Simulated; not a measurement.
# Hg2Sr2Sn2, PBE: a self-consistent calculation at fixed positions

Program: an electronic-structure code (development build), plane waves with its own PAW datasets. The cell is a known structure type with other elements put in, at an estimated volume. It was generated, and needn't be a real material.

## Input

Lengths are in Å, energies in eV and positions fractional. Keys for the starting density, mixing and convergence are left out.

```yaml
crystal:
  lattice:
    - [4.684648, 0.0, 0.0]
    - [-2.342324, 4.057029, 0.0]
    - [0.0, 0.0, 9.366406]
  atoms:
    - { symbol: Hg, position: [0.3333, 0.6667, 0.25] }
    - { symbol: Hg, position: [0.6666, 0.3333, 0.75] }
    - { symbol: Sr, position: [0.0, 0.0, 0.0] }
    - { symbol: Sr, position: [0.0, 0.0, 0.5] }
    - { symbol: Sn, position: [0.3333, 0.6667, 0.75] }
    - { symbol: Sn, position: [0.6666, 0.3333, 0.25] }
kpoints:
  mp_grid: { grid: [5, 5, 2], shift: [0.0, 0.0, 0.0] }
magnetization:
  spin_polarized: false
scf:
  occupations: { method: fermi_dirac }
  lower_state_search: "off"
hamiltonian:
  pseudopotentials: { kind: paw }
  xc: pbe
basis:
  ecutwfc: 420
```

## Result

- Free energy: -46766.5960 eV per cell, -7794.4327 eV per atom (its zero depends on the PAW datasets)
- Energy extrapolated to zero smearing: -46766.5593 eV per cell
- Valence electrons: 88
- k-points at the start of the run: 18
- Spin: not polarised

Electrons near each atom are the smooth valence density's integral over a sphere (radii in Å: Hg 1.40, Sr 1.40, Sn 1.40). The spheres may overlap, only waves up to 11 Å⁻¹ are summed, and the values aren't ionic charges.

| Atom | Electrons |
|---|---|
| Hg 1 | 18.75 |
| Hg 2 | 18.75 |
| Sr 3 | 7.99 |
| Sr 4 | 7.99 |
| Sn 5 | 12.41 |
| Sn 6 | 12.41 |

Long-wave Fourier components of the smooth valence density, as the integral over the cell of the density times exp(-iG·r), in electrons:

| h k l | d, Å | Re | Im |
|---|---|---|---|
| 0 0 2 | 4.683 | -40.7 | 0.00 |
| 0 1 0 | 4.057 | -13.2 | 0.00 |
| 1 0 0 | 4.057 | -13.2 | -0.01 |
| 1 -1 0 | 4.057 | -13.2 | -0.01 |
| 0 1 1 | 3.723 | 8.46 | 0.00 |
| 0 1 -1 | 3.723 | -8.46 | 0.00 |
| 1 0 1 | 3.723 | -8.46 | 0.00 |
| 1 0 -1 | 3.723 | 8.46 | 0.00 |
| 1 -1 1 | 3.723 | 8.46 | 0.00 |
| 1 -1 -1 | 3.723 | -8.46 | 0.00 |
| 0 1 2 | 3.066 | 30.4 | 0.00 |
| 0 1 -2 | 3.066 | 30.4 | 0.00 |
| 1 0 2 | 3.066 | 30.4 | 0.01 |
| 1 0 -2 | 3.066 | 30.4 | 0.01 |

This state isn't known to be the ground state.
